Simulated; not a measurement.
# RhTiCd, r2SCAN +U: a self-consistent calculation at fixed positions

Program: an electronic-structure code (development build), plane waves with its own PAW datasets. The cell is a known structure type with other elements put in, then strained and with its atoms displaced. It was generated, and needn't be a real material.

## Input

Lengths are in Å, energies in eV and positions fractional. Keys for the starting density, mixing and convergence are left out.

```yaml
crystal:
  lattice:
    - [0.075024, 3.038456, 2.98853]
    - [3.013314, 0.014894, 3.048659]
    - [2.928514, 3.013786, 0.099694]
  atoms:
    - { symbol: Rh, position: [0.978256, 0.004966, 0.954541], spin: 1.0 }
    - { symbol: Ti, position: [0.233715, 0.28229, 0.275565], spin: 1.0 }
    - { symbol: Cd, position: [0.762918, 0.818724, 0.686961] }
kpoints:
  mp_grid: { grid: [5, 5, 5], shift: [0.0, 0.5, 0.5] }
magnetization:
  spin_polarized: true
  magnetic_field: -347.88
scf:
  occupations: { method: fermi_dirac, width: 0.1053 }
hamiltonian:
  pseudopotentials: { kind: paw }
  xc: r2scan
  hubbard:
    projectors: all-electron-ortho-atomic
    sites:
      - { species: Rh, l: d, u_eff: 2.1 }
      - { species: Ti, l: d, u_eff: 4.55 }
basis:
  ecutwfc: 500
```

## Result

- Free energy: -17182.7439 eV per cell, -5727.5813 eV per atom (its zero depends on the PAW datasets)
- Energy extrapolated to zero smearing: -17182.7300 eV per cell
- Valence electrons: 49
- k-points at the start of the run: 63
- Spin: collinear
- Total spin moment of the cell: about -1.6 μB

Electrons near each atom are the smooth valence density's integral over a sphere (radii in Å: Rh 1.40, Ti 1.40, Cd 1.40). The spheres may overlap, only waves up to 11 Å⁻¹ are summed, and the values aren't ionic charges. The spin moments are the program's own, from other spheres that don't overlap.

| Atom | Electrons | Spin moment, μB |
|---|---|---|
| Rh 1 | 16.93 | 0.15 |
| Ti 2 | 11.03 | -1.25 |
| Cd 3 | 19.26 | -0.01 |

Long-wave Fourier components of the smooth valence density, as its integral over the cell times exp(-iG·r), in electrons:

| h k l | d, Å | Re | Im |
|---|---|---|---|
| 1 1 1 | 3.506 | 11.6 | -2.19 |
| 0 1 0 | 3.484 | 16.7 | 5.12 |
| 1 0 0 | 3.388 | 13.8 | 8.21 |
| 0 0 1 | 3.351 | 4.47 | 8.89 |
| 1 0 1 | 3.018 | -10.2 | 0.75 |
| 1 1 0 | 2.965 | -8.09 | 8.42 |
| 0 1 1 | 2.930 | -9.59 | 5.68 |
| 1 2 1 | 2.143 | 20.2 | -4.97 |
| 2 1 1 | 2.130 | 21.3 | 0.92 |
| 1 -1 0 | 2.107 | 21.4 | 6.16 |
| 0 1 -1 | 2.101 | 18.6 | -9.69 |
| 1 1 2 | 2.099 | 19.7 | 5.12 |
| 1 0 -1 | 2.030 | 19.9 | -4.03 |
| 2 1 2 | 1.826 | 0.94 | 8.06 |

This state isn't known to be the ground state.
